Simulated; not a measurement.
# Zr4Au2, r2SCAN with spin-orbit coupling: a self-consistent calculation at fixed positions

Program: an electronic-structure code (development build), plane waves with its own PAW datasets. The cell is strained, with displaced atoms. It was generated, and needn't be a real material.

## Input

Lengths are in Å, energies in eV and positions fractional. Keys for the starting density, mixing and convergence are left out.

```yaml
crystal:
  lattice:
    - [-0.01027, 6.662824, -0.000398]
    - [3.313617, -0.005135, -0.001805]
    - [1.657413, 1.663488, -5.853892]
  atoms:
    - { symbol: Zr, position: [0.142666, 0.267467, 0.361814] }
    - { symbol: Zr, position: [0.675692, 0.39206, 0.352512] }
    - { symbol: Zr, position: [0.335785, 0.688658, 0.721072] }
    - { symbol: Zr, position: [0.816273, 0.629187, 0.691156] }
    - { symbol: Au, position: [0.014962, 0.162759, 0.928697] }
    - { symbol: Au, position: [0.467627, 0.968544, 0.015085] }
kpoints:
  mp_grid: { grid: [3, 6, 3], shift: [0.5, 0.0, 0.5] }
magnetization:
  noncollinear: true
  spin_orbit: true
scf:
  occupations: { method: fermi_dirac, width: 0.0842 }
hamiltonian:
  pseudopotentials: { kind: paw_fr }
  xc: r2scan
basis:
  ecutwfc: 500
```

## Result

- Free energy: -43038.4609 eV per cell, -7173.0768 eV per atom (its zero depends on the PAW datasets)
- Energy extrapolated to zero smearing: -43038.4125 eV per cell
- Valence electrons: 86
- k-points at the start of the run: 28
- Spin: spinor wavefunctions, with every site's spin moment under 0.01 μB

Electrons near each atom are the smooth valence density's integral over a sphere (radii in Å: Zr 1.40, Au 1.40). The spheres may overlap, only waves up to 11 Å⁻¹ are summed, and the values aren't ionic charges.

| Atom | Electrons |
|---|---|
| Zr 1 | 9.93 |
| Zr 2 | 9.94 |
| Zr 3 | 10.13 |
| Zr 4 | 10.19 |
| Au 5 | 18.09 |
| Au 6 | 17.99 |

Long-wave Fourier components of the smooth valence density, as its integral over the cell times exp(-iG·r), in electrons:

| h k l | d, Å | Re | Im |
|---|---|---|---|
| 1 0 0 | 6.408 | 0.94 | -3.31 |
| 0 0 1 | 5.853 | 14.0 | 9.10 |
| 1 0 1 | 5.067 | -1.62 | -0.34 |
| 1 0 -1 | 3.831 | -3.63 | -11.1 |
| 2 0 1 | 3.204 | 10.4 | 8.45 |
| 2 0 0 | 3.204 | 11.2 | 1.69 |
| 0 1 1 | 3.189 | 10.2 | -3.75 |
| 0 1 0 | 3.187 | 6.27 | -7.88 |
| 1 0 2 | 2.989 | -1.06 | 8.89 |
| 1 -1 0 | 2.947 | -3.10 | 6.91 |
| 1 1 1 | 2.940 | -2.58 | -6.38 |
| 0 0 2 | 2.926 | 6.53 | 12.0 |
| 1 -1 -1 | 2.777 | -2.28 | 8.94 |
| 1 1 0 | 2.769 | -4.68 | -21.6 |

This state isn't known to be the ground state.
